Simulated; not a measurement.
# Te4V3, r2SCAN: a self-consistent calculation at fixed positions

Program: an electronic-structure code (development build), plane waves with its own PAW datasets. The cell matches entry 1541342 of the Crystallography Open Database, at 0.977 times its volume per atom.

## Input

Lengths are in Å, energies in eV and positions fractional. Keys for the starting density, mixing and convergence are left out.

```yaml
crystal:
  lattice:
    - [0.0, 3.686368, 0.0]
    - [6.995168, -1.843184, 0.0]
    - [3.012432, 0.0, -5.91224]
  atoms:
    - { symbol: Te, position: [0.107, 0.214, 0.555] }
    - { symbol: Te, position: [0.893, 0.786, 0.445] }
    - { symbol: V, position: [0.0, 0.0, 0.0] }
    - { symbol: Te, position: [0.637, 0.274, 0.031] }
    - { symbol: Te, position: [0.363, 0.726, 0.969] }
    - { symbol: V, position: [0.253, 0.506, 0.7] }
    - { symbol: V, position: [0.747, 0.494, 0.3] }
kpoints:
  mp_grid: { grid: [5, 3, 3], shift: [0.5, 0.5, 0.0] }
magnetization:
  spin_polarized: false
scf:
  occupations: { method: fermi_dirac }
  lower_state_search: "off"
hamiltonian:
  pseudopotentials: { kind: paw }
  xc: r2scan
basis:
  ecutwfc: 500
```

## Result

- Free energy: -36732.5587 eV per cell, -5247.5084 eV per atom (its zero depends on the PAW datasets)
- Energy extrapolated to zero smearing: -36732.4239 eV per cell
- Valence electrons: 103
- k-points at the start of the run: 23
- Spin: not polarised

Electrons near each atom are the smooth valence density's integral over a sphere (radii in Å: Te 1.40, V 1.40). The spheres may overlap, only waves up to 11 Å⁻¹ are summed, and the values aren't ionic charges.

| Atom | Electrons |
|---|---|
| Te 1 | 14.30 |
| Te 2 | 14.30 |
| V 3 | 12.19 |
| Te 4 | 14.26 |
| Te 5 | 14.26 |
| V 6 | 12.16 |
| V 7 | 12.16 |

Long-wave Fourier components of the smooth valence density, as its integral over the cell times exp(-iG·r), in electrons:

| h k l | d, Å | Re | Im |
|---|---|---|---|
| 0 1 0 | 6.233 | -9.45 | 0.00 |
| 0 0 1 | 5.912 | 5.37 | 0.00 |
| 0 1 1 | 5.802 | 11.6 | 0.00 |
| 0 1 -1 | 3.558 | 5.06 | 0.00 |
| 1 0 0 | 3.535 | 11.7 | 0.00 |
| 1 -1 0 | 3.535 | 11.7 | 0.00 |
| 0 2 1 | 3.486 | 7.28 | 0.00 |
| 0 1 2 | 3.317 | 4.03 | 0.00 |
| 1 0 1 | 3.222 | 5.25 | 0.00 |
| 1 -1 -1 | 3.222 | 5.25 | 0.00 |
| 0 2 0 | 3.116 | -10.5 | 0.00 |
| 0 0 2 | 2.956 | 26.3 | 0.00 |
| 0 2 2 | 2.901 | -37.3 | 0.00 |
| 1 0 -1 | 2.875 | -38.5 | 0.00 |

This state isn't known to be the ground state.
